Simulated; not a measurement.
# Pb2Ni3S2PSr3Cl3, a composed functional: a self-consistent calculation at fixed positions

Program: an electronic-structure code (development build), plane waves with its own PAW datasets. The cell is a stack of two films. It was generated, and needn't be a real material.

## Input

Lengths are in Å, energies in eV and positions fractional. Keys for the starting density, mixing and convergence are left out.

```yaml
crystal:
  lattice:
    - [5.747668, 0.000955, 0.100641]
    - [0.000955, 5.591115, -0.064202]
    - [0.182724, -0.116566, 10.644269]
  atoms:
    - { symbol: Pb, position: [0.714036, 0.402598, 0.056497] }
    - { symbol: Pb, position: [0.203145, 0.906432, 0.079093] }
    - { symbol: Ni, position: [0.520621, 0.701884, 0.263468] }
    - { symbol: Ni, position: [0.962131, 0.640055, 0.266015] }
    - { symbol: Ni, position: [0.72267, 0.939088, 0.109627] }
    - { symbol: S, position: [0.681506, 0.986787, 0.275899] }
    - { symbol: S, position: [0.250868, 0.362093, 0.249907] }
    - { symbol: P, position: [0.495964, 0.001262, 0.867293] }
    - { symbol: Sr, position: [0.533551, 0.531643, 0.842035] }
    - { symbol: Sr, position: [0.541214, 0.045507, 0.582332] }
    - { symbol: Sr, position: [0.028426, 0.015592, 0.846858] }
    - { symbol: Cl, position: [0.007967, 0.986449, 0.572119] }
    - { symbol: Cl, position: [0.033302, 0.508375, 0.857827] }
    - { symbol: Cl, position: [0.507398, 0.518356, 0.558559] }
kpoints:
  mp_grid: { grid: [3, 3, 2], shift: [0.0, 0.0, 0.5] }
magnetization:
  spin_polarized: false
scf:
  occupations: { method: gaussian, width: 0.1367 }
  lower_state_search: "off"
hamiltonian:
  pseudopotentials: { kind: paw }
  xc:
    exchange: { pbe: { weight: 1.0, kappa: 0.867, mu: 0.1264 } }
    correlation: pbesol
basis:
  ecutwfc: 420
```

## Result

- Free energy: -57130.2070 eV per cell, -4080.7291 eV per atom (its zero depends on the PAW datasets)
- Energy extrapolated to zero smearing: -57130.1955 eV per cell
- Valence electrons: 150
- k-points at the start of the run: 9
- Spin: not polarised

Electrons near each atom are the smooth valence density's integral over a sphere (radii in Å: Pb 1.40, Ni 1.38, S 1.32, P 1.39, Sr 1.40, Cl 1.28). The spheres may overlap, only waves up to 11 Å⁻¹ are summed, and the values aren't ionic charges.

| Atom | Electrons |
|---|---|
| Pb 1 | 12.10 |
| Pb 2 | 12.03 |
| Ni 3 | 18.11 |
| Ni 4 | 17.39 |
| Ni 5 | 18.30 |
| S 6 | 6.48 |
| S 7 | 5.15 |
| P 8 | 4.59 |
| Sr 9 | 8.29 |
| Sr 10 | 8.06 |
| Sr 11 | 8.26 |
| Cl 12 | 6.22 |
| Cl 13 | 6.30 |
| Cl 14 | 6.23 |

Long-wave Fourier components of the smooth valence density, as its integral over the cell times exp(-iG·r), in electrons:

| h k l | d, Å | Re | Im |
|---|---|---|---|
| 0 0 1 | 10.637 | 30.7 | -34.5 |
| 1 0 0 | 5.745 | -9.96 | 22.9 |
| 0 1 0 | 5.590 | 7.22 | 31.1 |
| 0 0 2 | 5.319 | -19.1 | -16.8 |
| 1 0 1 | 5.130 | 19.8 | 11.3 |
| 0 1 -1 | 4.995 | -23.3 | -2.28 |
| 1 0 -1 | 4.983 | -8.47 | 7.97 |
| 0 1 1 | 4.903 | 34.2 | 7.81 |
| 1 1 0 | 4.008 | 0.49 | -0.02 |
| 1 -1 0 | 4.005 | 6.35 | 2.70 |
| 1 0 2 | 3.972 | 10.6 | 8.64 |
| 0 1 -2 | 3.897 | 17.0 | -0.22 |
| 1 0 -2 | 3.837 | -15.6 | -6.65 |
| 0 1 2 | 3.811 | 17.1 | -47.0 |

This state isn't known to be the ground state.
